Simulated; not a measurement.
# Tm2Se2, PBE +U: a self-consistent calculation at fixed positions

Program: an electronic-structure code (development build), plane waves with its own PAW datasets. The cell matches entry 1538171 of the Crystallography Open Database, at 1.028 times its volume per atom.

## Input

Lengths are in Å, energies in eV and positions fractional. Keys for the starting density, mixing and convergence are left out.

```yaml
crystal:
  lattice:
    - [2.84634349, 2.84634349, 5.69268699]
    - [5.69268699, 2.84634349, 2.84634349]
    - [2.84634349, 5.69268699, 2.84634349]
  atoms:
    - { symbol: Tm, position: [0.25, 0.25, 0.25], spin: 2.0 }
    - { symbol: Tm, position: [0.75, 0.75, 0.75], spin: 2.0 }
    - { symbol: Se, position: [0.0, 0.0, 0.0] }
    - { symbol: Se, position: [0.5, 0.5, 0.5] }
kpoints:
  mp_grid: { grid: [5, 5, 5], shift: [0.5, 0.5, 0.5] }
magnetization:
  spin_polarized: true
scf:
  occupations: { method: fermi_dirac }
hamiltonian:
  pseudopotentials: { kind: paw }
  xc: pbe
  hubbard: { projectors: atomic, sites: [{ species: Tm, l: f, u_eff: 3.27 }] }
basis:
  ecutwfc: 420
```

## Result

- Free energy: -36768.2401 eV per cell, -9192.0600 eV per atom (its zero depends on the PAW datasets)
- Energy extrapolated to zero smearing: -36768.2061 eV per cell
- Valence electrons: 78
- k-points at the start of the run: 19
- Spin: collinear
- Total spin moment of the cell: about 2.2 μB

Electrons near each atom are the smooth valence density's integral over a sphere (radii in Å: Tm 1.40, Se 1.40). The spheres may overlap, only waves up to 11 Å⁻¹ are summed, and the values aren't ionic charges. The spin moments are the program's own, from other spheres that don't overlap.

| Atom | Electrons | Spin moment, μB |
|---|---|---|
| Tm 1 | 20.92 | 1.11 |
| Tm 2 | 20.92 | 1.11 |
| Se 3 | 15.15 | 0.00 |
| Se 4 | 15.15 | 0.00 |

Long-wave Fourier components of the smooth valence density, as its integral over the cell times exp(-iG·r), in electrons:

| h k l | d, Å | Re | Im |
|---|---|---|---|
| 0 1 1 | 3.287 | -10.1 | 0.00 |
| 1 0 1 | 3.287 | -10.1 | 0.00 |
| 1 1 0 | 3.287 | -10.1 | 0.00 |
| 2 2 2 | 3.287 | -10.1 | 0.00 |
| 1 1 2 | 2.846 | 51.9 | 0.00 |
| 1 2 1 | 2.846 | 51.9 | 0.00 |
| 2 1 1 | 2.846 | 51.9 | 0.00 |
| 0 1 -1 | 2.013 | 39.1 | 0.00 |
| 1 0 -1 | 2.013 | 39.1 | 0.00 |
| 1 -1 0 | 2.013 | 39.1 | 0.00 |
| 2 3 3 | 2.013 | 39.1 | 0.00 |
| 3 2 3 | 2.013 | 39.1 | 0.00 |
| 3 3 2 | 2.013 | 39.1 | 0.00 |
| 0 2 0 | 1.716 | -6.71 | 0.00 |

This state isn't known to be the ground state. An open f shell has many self-consistent states, and a run often ends in a higher one.
